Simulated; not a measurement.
# Nd2Pd2K2O6, PBEsol: a self-consistent calculation at fixed positions

Program: an electronic-structure code (development build), plane waves with its own PAW datasets. The cell matches entry 4307585 of the Crystallography Open Database, at 0.987 times its volume per atom.

## Input

Lengths are in Å, energies in eV and positions fractional. Keys for the starting density, mixing and convergence are left out.

```yaml
crystal:
  lattice:
    - [6.57400396, 1.96364348, 0.0]
    - [6.57400396, -1.96364348, 0.0]
    - [1.89578915, 0.0, -7.09003537]
  atoms:
    - { symbol: Nd, position: [0.65034, 0.65034, 0.92053] }
    - { symbol: Nd, position: [0.34966, 0.34966, 0.07947] }
    - { symbol: Pd, position: [0.00657, 0.00657, 0.22218] }
    - { symbol: Pd, position: [0.99343, 0.99343, 0.77782] }
    - { symbol: K, position: [0.35705, 0.35705, 0.56401] }
    - { symbol: K, position: [0.64295, 0.64295, 0.43599] }
    - { symbol: O, position: [0.8318, 0.8318, 0.8674] }
    - { symbol: O, position: [0.1682, 0.1682, 0.1326] }
    - { symbol: O, position: [0.4937, 0.4937, 0.8019] }
    - { symbol: O, position: [0.5063, 0.5063, 0.1981] }
    - { symbol: O, position: [0.1516, 0.1516, 0.7212] }
    - { symbol: O, position: [0.8484, 0.8484, 0.2788] }
kpoints:
  mp_grid: { grid: [5, 5, 3], shift: [0.5, 0.5, 0.5] }
magnetization:
  spin_polarized: false
scf:
  occupations: { method: fermi_dirac, width: 0.0756 }
  lower_state_search: "off"
hamiltonian:
  pseudopotentials: { kind: paw }
  xc: pbesol
basis:
  ecutwfc: 420
```

## Result

- Free energy: -34687.2763 eV per cell, -2890.6064 eV per atom (its zero depends on the PAW datasets)
- Energy extrapolated to zero smearing: -34686.8561 eV per cell
- Valence electrons: 118
- k-points at the start of the run: 24
- Spin: not polarised

Electrons near each atom are the smooth valence density's integral over a sphere (radii in Å: Nd 1.40, Pd 1.40, K 1.40, O 0.95). The spheres may overlap, only waves up to 11 Å⁻¹ are summed, and the values aren't ionic charges.

| Atom | Electrons |
|---|---|
| Nd 1 | 11.57 |
| Nd 2 | 11.57 |
| Pd 3 | 17.77 |
| Pd 4 | 17.77 |
| K 5 | 7.89 |
| K 6 | 7.89 |
| O 7 | 5.61 |
| O 8 | 5.61 |
| O 9 | 5.71 |
| O 10 | 5.71 |
| O 11 | 5.60 |
| O 12 | 5.60 |

Long-wave Fourier components of the smooth valence density, as its integral over the cell times exp(-iG·r), in electrons:

| h k l | d, Å | Re | Im |
|---|---|---|---|
| 0 0 1 | 7.090 | 21.5 | 0.00 |
| 1 1 0 | 6.351 | 23.3 | 0.00 |
| 1 1 1 | 5.487 | 6.98 | 0.00 |
| 1 1 -1 | 4.220 | -0.63 | 0.00 |
| 0 1 0 | 3.752 | 10.4 | 0.00 |
| 1 0 0 | 3.752 | 10.4 | 0.00 |
| 0 0 2 | 3.545 | -25.6 | 0.00 |
| 1 1 2 | 3.505 | -24.9 | 0.00 |
| 0 1 1 | 3.426 | 0.60 | 0.00 |
| 1 0 1 | 3.426 | 0.60 | 0.00 |
| 2 2 1 | 3.225 | -2.78 | 0.00 |
| 0 1 -1 | 3.216 | 3.50 | 0.00 |
| 1 0 -1 | 3.216 | 3.50 | 0.00 |
| 2 2 0 | 3.175 | 0.51 | 0.00 |

This state isn't known to be the ground state.
